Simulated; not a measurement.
# NaO2Cr, a composed functional: a self-consistent calculation at fixed positions

Program: an electronic-structure code (development build), plane waves with its own PAW datasets. The cell is a known structure type with other elements put in, at an estimated volume. It was generated, and needn't be a real material.

## Input

Lengths are in Å, energies in eV and positions fractional. Keys for the starting density, mixing and convergence are left out.

```yaml
crystal:
  lattice:
    - [3.05099, 0.0, 0.0]
    - [-1.525495, 2.642238, 0.0]
    - [0.0, -1.761488, 5.098772]
  atoms:
    - { symbol: Na, position: [0.0, 0.0, 0.0] }
    - { symbol: O, position: [0.234, 0.468, 0.702] }
    - { symbol: O, position: [0.766, 0.532, 0.298] }
    - { symbol: Cr, position: [0.5, 0.0, 0.5], spin: 3.0 }
kpoints:
  mp_grid: { grid: [4, 4, 2], shift: [0, 0, 0] }
magnetization:
  spin_polarized: true
scf:
  occupations: { method: gaussian, width: 0.0114 }
hamiltonian:
  pseudopotentials: { kind: paw }
  xc:
    exchange: pbe
    correlation: pbe
    exx: { coeff: 0.27, omega: 0.121 }
basis:
  ecutwfc: 420
```

## Result

The hybrid ran on the mesh above. Its free energy and density were then corrected to a 7×7×4 mesh, by adding the change that a PBE run showed between the two meshes.

- Free energy: -6001.2386 eV per cell, -1500.3096 eV per atom (its zero depends on the PAW datasets)
- Valence electrons: 35
- k-points at the start of the run: 14
- Spin: collinear
- Total spin moment of the cell: about 3.0 μB

Electrons near each atom are the smooth valence density's integral over a sphere (radii in Å: Na 1.40, O 0.95, Cr 1.40). The spheres may overlap, only waves up to 11 Å⁻¹ are summed, and the values aren't ionic charges. The spin moments are the program's own, from other spheres that don't overlap.

| Atom | Electrons | Spin moment, μB |
|---|---|---|
| Na 1 | 8.60 | 0.00 |
| O 2 | 5.77 | 0.00 |
| O 3 | 5.77 | 0.00 |
| Cr 4 | 13.76 | 2.54 |

Long-wave Fourier components of the smooth valence density, as its integral over the cell times exp(-iG·r), in electrons:

| h k l | d, Å | Re | Im |
|---|---|---|---|
| 0 0 1 | 5.099 | -7.18 | 0.00 |
| 0 1 -1 | 2.604 | -1.29 | 0.00 |
| 1 0 0 | 2.604 | -1.29 | 0.00 |
| 1 -1 0 | 2.604 | -1.29 | 0.00 |
| 0 0 2 | 2.549 | 7.82 | 0.00 |
| 0 1 0 | 2.497 | 6.52 | 0.00 |
| 1 0 -1 | 2.497 | 6.52 | 0.00 |
| 1 -1 1 | 2.497 | 6.52 | 0.00 |
| 0 1 -2 | 2.174 | 19.1 | 0.00 |
| 1 0 1 | 2.174 | 19.1 | 0.00 |
| 1 -1 -1 | 2.174 | 19.1 | 0.00 |
| 1 0 -2 | 2.000 | 1.61 | 0.00 |
| 1 -1 2 | 2.000 | 1.61 | 0.00 |
| 0 1 1 | 2.000 | 1.61 | 0.00 |

This state isn't known to be the ground state.
